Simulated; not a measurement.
# Ru4Pr2Be4, PBEsol: a self-consistent calculation at fixed positions

Program: an electronic-structure code (development build), plane waves with its own PAW datasets. The cell is a slab in vacuum. It was generated, and needn't be a real material.

## Input

Lengths are in Å, energies in eV and positions fractional. Keys for the starting density, mixing and convergence are left out.

```yaml
crystal:
  lattice:
    - [3.858258, 0.0, 0.0]
    - [0.054099, -3.863992, 0.0]
    - [0.0, 0.0, 24.80006062]
  atoms:
    - { symbol: Ru, position: [0.653787, 0.780824, 0.34354526], spin: 2.0 }
    - { symbol: Ru, position: [0.163281, 0.298674, 0.52567328], spin: -2.0 }
    - { symbol: Ru, position: [0.120182, 0.337709, 0.3427411], spin: 2.0 }
    - { symbol: Ru, position: [0.715737, 0.826961, 0.51899275], spin: -2.0 }
    - { symbol: Pr, position: [0.760194, 0.345238, 0.43424098], spin: 2.0 }
    - { symbol: Pr, position: [0.17139, 0.862968, 0.61458958], spin: -2.0 }
    - { symbol: Be, position: [0.190374, 0.815692, 0.48068815] }
    - { symbol: Be, position: [0.708944, 0.311055, 0.6572589] }
    - { symbol: Be, position: [0.197467, 0.817361, 0.39311925] }
    - { symbol: Be, position: [0.724116, 0.33721, 0.57024094] }
kpoints:
  mp_grid: { grid: [5, 5, 1], shift: [0.0, 0.0, 0.0] }
magnetization:
  spin_polarized: true
scf:
  occupations: { method: cold, width: 0.0193 }
hamiltonian:
  pseudopotentials: { kind: paw }
  xc: pbesol
efield:
  axis: 3
  dipole_correction: true
basis:
  ecutwfc: 420
```

## Result

- Free energy: -37304.8514 eV per cell, -3730.4851 eV per atom (its zero depends on the PAW datasets)
- Energy extrapolated to zero smearing: -37304.8515 eV per cell
- Valence electrons: 98
- k-points at the start of the run: 13
- Spin: collinear
- Total spin moment of the cell: about -1.5 μB

Electrons near each atom are the smooth valence density's integral over a sphere (radii in Å: Ru 1.40, Pr 1.40, Be 1.31). The spheres may overlap, only waves up to 11 Å⁻¹ are summed, and the values aren't ionic charges. The spin moments are the program's own, from other spheres that don't overlap.

| Atom | Electrons | Spin moment, μB |
|---|---|---|
| Ru 1 | 15.16 | -0.26 |
| Ru 2 | 15.67 | 0.01 |
| Ru 3 | 15.17 | -0.25 |
| Ru 4 | 15.62 | 0.01 |
| Pr 5 | 10.76 | 1.23 |
| Pr 6 | 10.58 | -1.84 |
| Be 7 | 3.00 | 0.00 |
| Be 8 | 1.53 | -0.06 |
| Be 9 | 2.56 | 0.01 |
| Be 10 | 2.81 | 0.00 |

Long-wave Fourier components of the smooth valence density, as its integral over the cell times exp(-iG·r), in electrons:

| h k l | d, Å | Re | Im |
|---|---|---|---|
| 0 0 1 | 24.800 | -76.7 | -17.7 |
| 0 0 2 | 12.400 | 30.3 | 15.9 |
| 0 0 3 | 8.267 | 5.01 | 5.15 |
| 0 0 4 | 6.200 | -8.05 | -26.5 |
| 0 0 5 | 4.960 | -11.9 | 29.8 |
| 0 0 6 | 4.133 | 29.0 | -14.7 |
| 0 1 0 | 3.864 | -1.35 | 0.31 |
| 1 0 0 | 3.858 | 9.89 | 3.96 |
| 0 1 1 | 3.818 | -2.35 | 8.29 |
| 0 1 -1 | 3.818 | 3.04 | -6.54 |
| 1 0 1 | 3.812 | -0.97 | -3.25 |
| 1 0 -1 | 3.812 | -15.0 | -4.82 |
| 0 1 2 | 3.689 | 6.44 | -13.7 |
| 0 1 -2 | 3.689 | -3.43 | 6.71 |

This state isn't known to be the ground state. An open f shell has many self-consistent states, and a run often ends in a higher one.
